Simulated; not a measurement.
# S4Br2Pd3, a composed functional: a self-consistent calculation at fixed positions

Program: an electronic-structure code (development build), plane waves with its own PAW datasets. The cell is a known structure type with other elements put in, then strained and with its atoms displaced. It was generated, and needn't be a real material.

## Input

Lengths are in Å, energies in eV and positions fractional. Keys for the starting density, mixing and convergence are left out.

```yaml
crystal:
  lattice:
    - [2.927485, 0.367928, 5.140081]
    - [2.776625, -6.745296, -0.396127]
    - [3.038383, -0.183251, -5.204235]
  atoms:
    - { symbol: S, position: [0.559142, 0.211538, 0.237962] }
    - { symbol: S, position: [0.255469, 0.213008, 0.573271] }
    - { symbol: S, position: [0.439894, 0.793242, 0.787321] }
    - { symbol: S, position: [0.765251, 0.78627, 0.426766] }
    - { symbol: Br, position: [0.175943, 0.667481, 0.161741] }
    - { symbol: Br, position: [0.844646, 0.32016, 0.841963] }
    - { symbol: Pd, position: [0.503093, 0.997141, 0.50991] }
    - { symbol: Pd, position: [0.997757, 0.012043, 0.489532] }
    - { symbol: Pd, position: [0.508381, 0.986376, 0.999415] }
kpoints:
  mp_grid: { grid: [4, 3, 4], shift: [0.0, 0.0, 0.5] }
magnetization:
  spin_polarized: false
scf:
  occupations: { method: gaussian, width: 0.2589 }
  lower_state_search: "off"
hamiltonian:
  pseudopotentials: { kind: paw }
  xc: { exchange: { rpbe: 0.52, rpw86: 0.48 }, correlation: pbe }
basis:
  ecutwfc: 420
```

## Result

- Free energy: -30241.9697 eV per cell, -3360.2189 eV per atom (its zero depends on the PAW datasets)
- Energy extrapolated to zero smearing: -30241.7324 eV per cell
- Valence electrons: 92
- k-points at the start of the run: 24
- Spin: not polarised

Electrons near each atom are the smooth valence density's integral over a sphere (radii in Å: S 1.32, Br 1.40, Pd 1.40). The spheres may overlap, only waves up to 11 Å⁻¹ are summed, and the values aren't ionic charges.

| Atom | Electrons |
|---|---|
| S 1 | 5.52 |
| S 2 | 5.56 |
| S 3 | 5.75 |
| S 4 | 5.52 |
| Br 5 | 5.86 |
| Br 6 | 5.86 |
| Pd 7 | 17.84 |
| Pd 8 | 17.68 |
| Pd 9 | 17.88 |

Long-wave Fourier components of the smooth valence density, as its integral over the cell times exp(-iG·r), in electrons:

| h k l | d, Å | Re | Im |
|---|---|---|---|
| 0 1 0 | 6.798 | 48.1 | 0.21 |
| 1 0 -1 | 5.149 | -13.5 | 1.64 |
| 1 0 0 | 4.950 | -17.7 | 0.94 |
| 0 0 1 | 4.871 | -15.9 | -0.16 |
| 0 1 1 | 4.869 | -15.9 | 3.01 |
| 1 1 0 | 4.614 | -16.5 | -1.00 |
| 1 -1 -1 | 4.334 | -20.7 | 3.52 |
| 1 1 -1 | 3.908 | -18.6 | 1.41 |
| 1 -1 0 | 3.583 | -17.8 | 3.72 |
| 0 1 -1 | 3.422 | -17.3 | 1.86 |
| 0 2 1 | 3.420 | -17.4 | 3.67 |
| 0 2 0 | 3.399 | 22.8 | 0.53 |
| 1 2 0 | 3.220 | -15.7 | -3.44 |
| 1 -2 -1 | 2.988 | -9.67 | 2.46 |

This state isn't known to be the ground state.
